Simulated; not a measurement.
# Sb2I6, PBE: a self-consistent calculation at fixed positions

Program: an electronic-structure code (development build), plane waves with its own PAW datasets. The cell is a crystal's, with a point defect. It was generated, and needn't be a real material.

## Input

Lengths are in Å, energies in eV and positions fractional. Keys for the starting density, mixing and convergence are left out.

```yaml
crystal:
  lattice:
    - [3.686198, 6.384915, -0.000325]
    - [-3.685513, 6.384519, -0.000283]
    - [-0.000267, -4.256805, 6.866522]
  atoms:
    - { symbol: Sb, position: [0.184359, 0.185022, 0.558197] }
    - { symbol: I, position: [0.805581, 0.822747, 0.421979] }
    - { symbol: I, position: [0.415838, 0.078379, 0.233202] }
    - { symbol: I, position: [0.730026, 0.398796, 0.234475] }
    - { symbol: I, position: [0.095478, 0.742757, 0.258573] }
    - { symbol: Sb, position: [0.5966, 0.914393, 0.772934] }
    - { symbol: I, position: [0.268337, 0.57096, 0.752055] }
    - { symbol: I, position: [0.876002, 0.276822, 0.7645] }
kpoints:
  mp_grid: { grid: [3, 3, 3], shift: [0.0, 0.0, 0.5] }
magnetization:
  spin_polarized: false
scf:
  occupations: { method: fermi_dirac }
  lower_state_search: "off"
hamiltonian:
  pseudopotentials: { kind: paw }
  xc: pbe
basis:
  ecutwfc: 420
```

## Result

- Free energy: -58043.8020 eV per cell, -7255.4752 eV per atom (its zero depends on the PAW datasets)
- Energy extrapolated to zero smearing: -58043.7268 eV per cell
- Valence electrons: 132
- k-points at the start of the run: 14
- Spin: not polarised

Electrons near each atom are the smooth valence density's integral over a sphere (radii in Å: Sb 1.40, I 1.40). The spheres may overlap, only waves up to 11 Å⁻¹ are summed, and the values aren't ionic charges.

| Atom | Electrons |
|---|---|
| Sb 1 | 12.91 |
| I 2 | 15.01 |
| I 3 | 15.04 |
| I 4 | 15.02 |
| I 5 | 15.08 |
| Sb 6 | 12.84 |
| I 7 | 15.06 |
| I 8 | 15.02 |

Long-wave Fourier components of the smooth valence density, as its integral over the cell times exp(-iG·r), in electrons:

| h k l | d, Å | Re | Im |
|---|---|---|---|
| 0 0 1 | 6.866 | -19.8 | -4.26 |
| 1 1 -1 | 6.099 | 6.77 | -5.05 |
| 1 0 0 | 6.098 | 5.97 | 3.98 |
| 0 1 0 | 6.098 | 7.11 | -1.32 |
| 1 0 -1 | 5.427 | -17.7 | 1.49 |
| 1 1 0 | 5.426 | -11.5 | 3.61 |
| 0 1 -1 | 5.426 | -19.2 | 3.08 |
| 1 1 -2 | 4.009 | -2.06 | -1.18 |
| 1 0 1 | 4.008 | -4.36 | 1.64 |
| 0 1 1 | 4.008 | 1.72 | -8.14 |
| 2 1 -1 | 3.686 | -10.6 | -1.11 |
| 1 2 -1 | 3.686 | -11.2 | -5.28 |
| 1 -1 0 | 3.686 | -14.8 | -1.14 |
| 1 0 -2 | 3.462 | 23.4 | -4.97 |

This state isn't known to be the ground state.
